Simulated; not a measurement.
# Ca2H2Cl2, PBE: a self-consistent calculation at fixed positions

Program: an electronic-structure code (development build), plane waves with its own PAW datasets. The cell is a known structure type with other elements put in, at an estimated volume. It was generated, and needn't be a real material.

## Input

Lengths are in Å, energies in eV and positions fractional. Keys for the starting density, mixing and convergence are left out.

```yaml
crystal:
  lattice:
    - [4.11311, 0.0, 0.0]
    - [0.0, 4.11311, 0.0]
    - [0.0, 0.0, 6.720195]
  atoms:
    - { symbol: Ca, position: [0.0, 0.5, 0.215] }
    - { symbol: Ca, position: [0.5, 0.0, 0.785] }
    - { symbol: H, position: [0.0, 0.0, 0.0] }
    - { symbol: H, position: [0.5, 0.5, 0.0] }
    - { symbol: Cl, position: [0.0, 0.5, 0.65] }
    - { symbol: Cl, position: [0.5, 0.0, 0.35] }
kpoints:
  mp_grid: { grid: [5, 5, 3], shift: [0.5, 0.5, 0.0] }
magnetization:
  spin_polarized: false
scf:
  occupations: { method: fermi_dirac }
  lower_state_search: "off"
hamiltonian:
  pseudopotentials: { kind: paw }
  xc: pbe
basis:
  ecutwfc: 420
```

## Result

- Free energy: -5833.1382 eV per cell, -972.1897 eV per atom (its zero depends on the PAW datasets)
- Energy extrapolated to zero smearing: -5833.1382 eV per cell
- Valence electrons: 36
- k-points at the start of the run: 12
- Spin: not polarised

Electrons near each atom are the smooth valence density's integral over a sphere (radii in Å: Ca 1.40, H 0.66, Cl 1.28). The spheres may overlap, only waves up to 11 Å⁻¹ are summed, and the values aren't ionic charges.

| Atom | Electrons |
|---|---|
| Ca 1 | 8.30 |
| Ca 2 | 8.30 |
| H 3 | 0.63 |
| H 4 | 0.63 |
| Cl 5 | 6.23 |
| Cl 6 | 6.23 |

Long-wave Fourier components of the smooth valence density, as its integral over the cell times exp(-iG·r), in electrons:

| h k l | d, Å | Re | Im |
|---|---|---|---|
| 0 0 1 | 6.720 | -1.44 | 0.00 |
| 0 1 1 | 3.508 | 0.00 | 5.28 |
| 0 1 -1 | 3.508 | 0.00 | -5.28 |
| 1 0 1 | 3.508 | 0.00 | -5.28 |
| 1 0 -1 | 3.508 | 0.00 | 5.28 |
| 0 0 2 | 3.360 | -11.7 | 0.00 |
| 1 1 0 | 2.908 | -16.1 | 0.00 |
| 1 -1 0 | 2.908 | -16.1 | 0.00 |
| 1 1 1 | 2.669 | 2.72 | 0.00 |
| 1 1 -1 | 2.669 | 2.72 | 0.00 |
| 1 -1 1 | 2.669 | 2.72 | 0.00 |
| 1 -1 -1 | 2.669 | 2.72 | 0.00 |
| 0 1 2 | 2.602 | 0.00 | 9.49 |
| 0 1 -2 | 2.602 | 0.00 | -9.49 |

This state isn't known to be the ground state.
